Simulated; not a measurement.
# Sn2Rh4, r2SCAN: a self-consistent calculation at fixed positions

Program: an electronic-structure code (development build), plane waves with its own PAW datasets. The cell is a known structure type with other elements put in, then strained and with its atoms displaced. It was generated, and needn't be a real material.

## Input

Lengths are in Å, energies in eV and positions fractional. Keys for the starting density, mixing and convergence are left out.

```yaml
crystal:
  lattice:
    - [4.320031, -0.020289, 0.004547]
    - [-2.177586, 3.789509, -0.008043]
    - [0.005733, -0.008398, 5.332956]
  atoms:
    - { symbol: Sn, position: [0.339862, 0.666021, 0.246167] }
    - { symbol: Sn, position: [0.661523, 0.328434, 0.750421] }
    - { symbol: Rh, position: [0.32838, 0.665525, 0.750934] }
    - { symbol: Rh, position: [0.659868, 0.332649, 0.248253] }
    - { symbol: Rh, position: [0.001605, 0.005238, 0.999673] }
    - { symbol: Rh, position: [0.995551, 0.002064, 0.500996] }
kpoints:
  mp_grid: { grid: [5, 5, 4], shift: [0.0, 0.0, 0.5] }
magnetization:
  spin_polarized: false
scf:
  occupations: { method: fermi_dirac }
  lower_state_search: "off"
hamiltonian:
  pseudopotentials: { kind: paw }
  xc: r2scan
basis:
  ecutwfc: 500
```

## Result

- Free energy: -37739.8356 eV per cell, -6289.9726 eV per atom (its zero depends on the PAW datasets)
- Energy extrapolated to zero smearing: -37739.7605 eV per cell
- Valence electrons: 96
- k-points at the start of the run: 50
- Spin: not polarised

Electrons near each atom are the smooth valence density's integral over a sphere (radii in Å: Sn 1.40, Rh 1.40). The spheres may overlap, only waves up to 11 Å⁻¹ are summed, and the values aren't ionic charges.

| Atom | Electrons |
|---|---|
| Sn 1 | 12.72 |
| Sn 2 | 12.72 |
| Rh 3 | 16.71 |
| Rh 4 | 16.71 |
| Rh 5 | 16.46 |
| Rh 6 | 16.44 |

Long-wave Fourier components of the smooth valence density, as the integral over the cell of the density times exp(-iG·r), in electrons:

| h k l | d, Å | Re | Im |
|---|---|---|---|
| 0 0 1 | 5.333 | 0.55 | 0.12 |
| 0 1 0 | 3.779 | 3.12 | -0.82 |
| 1 -1 0 | 3.766 | 3.48 | 0.62 |
| 1 0 0 | 3.736 | 2.19 | -0.20 |
| 0 1 -1 | 3.088 | 4.30 | -0.35 |
| 1 -1 1 | 3.081 | -4.70 | -0.92 |
| 0 1 1 | 3.079 | -4.71 | 0.12 |
| 1 -1 -1 | 3.071 | 4.32 | 0.74 |
| 1 0 1 | 3.060 | 4.63 | 0.33 |
| 1 0 -1 | 3.059 | -5.05 | -1.38 |
| 0 0 2 | 2.667 | -14.7 | -0.49 |
| 1 -2 0 | 2.185 | 42.0 | 0.77 |
| 0 1 -2 | 2.182 | 28.5 | -0.30 |
| 1 -1 2 | 2.180 | 28.3 | 0.69 |

This state isn't known to be the ground state.
